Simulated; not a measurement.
# F6KTl2Mo, PBE: a self-consistent calculation at fixed positions

Program: an electronic-structure code (development build), plane waves with its own PAW datasets. The cell matches entry 1527541 of the Crystallography Open Database, at 0.999 times its volume per atom.

## Input

Lengths are in Å, energies in eV and positions fractional. Keys for the starting density, mixing and convergence are left out.

```yaml
crystal:
  lattice:
    - [0.0, 4.486645, 4.486645]
    - [4.486645, 0.0, 4.486645]
    - [4.486645, 4.486645, 0.0]
  atoms:
    - { symbol: F, position: [0.773, 0.227, 0.227] }
    - { symbol: F, position: [0.227, 0.773, 0.227] }
    - { symbol: F, position: [0.227, 0.773, 0.773] }
    - { symbol: F, position: [0.773, 0.227, 0.773] }
    - { symbol: F, position: [0.227, 0.227, 0.773] }
    - { symbol: F, position: [0.773, 0.773, 0.227] }
    - { symbol: K, position: [0.5, 0.5, 0.5] }
    - { symbol: Tl, position: [0.25, 0.25, 0.25] }
    - { symbol: Tl, position: [0.75, 0.75, 0.75] }
    - { symbol: Mo, position: [0.0, 0.0, 0.0] }
kpoints:
  mp_grid: { grid: [4, 4, 4], shift: [0.0, 0.0, 0.0] }
magnetization:
  spin_polarized: false
scf:
  occupations: { method: methfessel_paxton, width: 0.1846 }
  lower_state_search: "off"
hamiltonian:
  pseudopotentials: { kind: paw }
  xc: pbe
basis:
  ecutwfc: 420
```

## Result

- Free energy: -34236.0215 eV per cell, -3423.6021 eV per atom (its zero depends on the PAW datasets)
- Energy extrapolated to zero smearing: -34235.9881 eV per cell
- Valence electrons: 91
- k-points at the start of the run: 8
- Spin: not polarised

Electrons near each atom are the smooth valence density's integral over a sphere (radii in Å: F 0.96, K 1.40, Tl 1.40, Mo 1.40). The spheres may overlap, only waves up to 11 Å⁻¹ are summed, and the values aren't ionic charges.

| Atom | Electrons |
|---|---|
| F 1 | 6.70 |
| F 2 | 6.70 |
| F 3 | 6.70 |
| F 4 | 6.70 |
| F 5 | 6.70 |
| F 6 | 6.70 |
| K 7 | 7.97 |
| Tl 8 | 11.08 |
| Tl 9 | 11.08 |
| Mo 10 | 12.88 |

Long-wave Fourier components of the smooth valence density, as its integral over the cell times exp(-iG·r), in electrons:

| h k l | d, Å | Re | Im |
|---|---|---|---|
| 0 0 1 | 5.181 | 9.50 | 0.00 |
| 0 1 0 | 5.181 | 9.50 | 0.00 |
| 1 0 0 | 5.181 | 9.50 | 0.00 |
| 1 1 1 | 5.181 | 9.50 | 0.00 |
| 0 1 1 | 4.487 | 11.4 | 0.00 |
| 1 0 1 | 4.487 | 11.4 | 0.00 |
| 1 1 0 | 4.487 | 11.4 | 0.00 |
| 0 1 -1 | 3.172 | 17.6 | 0.00 |
| 1 0 -1 | 3.172 | 17.6 | 0.00 |
| 1 1 2 | 3.172 | 17.6 | 0.00 |
| 1 2 1 | 3.172 | 17.6 | 0.00 |
| 1 -1 0 | 3.172 | 17.6 | 0.00 |
| 2 1 1 | 3.172 | 17.6 | 0.00 |
| 0 1 2 | 2.705 | 0.90 | 0.00 |

This state isn't known to be the ground state.
